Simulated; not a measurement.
# Rb2Na4S2Mg2Sb2, r2SCAN: a self-consistent calculation at fixed positions

Program: an electronic-structure code (development build), plane waves with its own PAW datasets. The cell is a stack of two films. It was generated, and needn't be a real material.

## Input

Lengths are in Å, energies in eV and positions fractional. Keys for the starting density, mixing and convergence are left out.

```yaml
crystal:
  lattice:
    - [4.78537, -0.007607, -0.015807]
    - [-0.007607, 4.779904, 0.006728]
    - [-0.055122, 0.023462, 16.702554]
  atoms:
    - { symbol: Rb, position: [0.481059, 0.103581, 0.071674] }
    - { symbol: Rb, position: [0.972437, 0.627906, 0.396677] }
    - { symbol: Na, position: [0.488402, 0.631231, 0.228792] }
    - { symbol: Na, position: [0.96741, 0.110544, 0.23009] }
    - { symbol: S, position: [0.512968, 0.11036, 0.330311] }
    - { symbol: S, position: [0.988383, 0.605551, 0.145069] }
    - { symbol: Mg, position: [0.245849, 0.915512, 0.736197] }
    - { symbol: Mg, position: [0.740077, 0.402151, 0.738184] }
    - { symbol: Na, position: [0.722616, 0.913874, 0.574491] }
    - { symbol: Na, position: [0.258046, 0.394011, 0.89962] }
    - { symbol: Sb, position: [0.739946, 0.899783, 0.838596] }
    - { symbol: Sb, position: [0.236281, 0.401555, 0.635049] }
kpoints:
  mp_grid: { grid: [4, 4, 1], shift: [0.0, 0.5, 0.0] }
magnetization:
  spin_polarized: false
scf:
  occupations: { method: fermi_dirac, width: 0.0538 }
  lower_state_search: "off"
hamiltonian:
  pseudopotentials: { kind: paw }
  xc: r2scan
basis:
  ecutwfc: 500
```

## Result

- Free energy: -31183.3974 eV per cell, -2598.6165 eV per atom (its zero depends on the PAW datasets)
- Energy extrapolated to zero smearing: -31183.3974 eV per cell
- Valence electrons: 116
- k-points at the start of the run: 8
- Spin: not polarised

Electrons near each atom are the smooth valence density's integral over a sphere (radii in Å: Rb 1.40, Na 1.40, S 1.32, Mg 1.40, Sb 1.40). The spheres may overlap, only waves up to 11 Å⁻¹ are summed, and the values aren't ionic charges.

| Atom | Electrons |
|---|---|
| Rb 1 | 7.45 |
| Rb 2 | 7.45 |
| Na 3 | 8.31 |
| Na 4 | 8.32 |
| S 5 | 5.23 |
| S 6 | 5.27 |
| Mg 7 | 8.84 |
| Mg 8 | 8.84 |
| Na 9 | 8.13 |
| Na 10 | 8.13 |
| Sb 11 | 13.19 |
| Sb 12 | 13.19 |

Long-wave Fourier components of the smooth valence density, as its integral over the cell times exp(-iG·r), in electrons:

| h k l | d, Å | Re | Im |
|---|---|---|---|
| 0 0 1 | 16.702 | -0.36 | 15.8 |
| 0 0 2 | 8.351 | -32.7 | -6.64 |
| 0 0 3 | 5.567 | -3.34 | 6.77 |
| 1 0 0 | 4.785 | -1.90 | 1.98 |
| 0 1 0 | 4.780 | 2.08 | 0.06 |
| 1 0 -1 | 4.608 | -7.35 | 1.67 |
| 0 1 1 | 4.599 | 6.95 | -2.30 |
| 1 0 1 | 4.592 | -3.72 | -1.30 |
| 0 1 -1 | 4.592 | 2.46 | -2.75 |
| 0 0 4 | 4.176 | -9.79 | -0.90 |
| 1 0 -2 | 4.164 | 8.72 | -4.37 |
| 0 1 2 | 4.153 | -7.66 | 3.32 |
| 0 1 -2 | 4.143 | 5.62 | -6.42 |
| 1 0 2 | 4.140 | -10.8 | -1.33 |

This state isn't known to be the ground state.
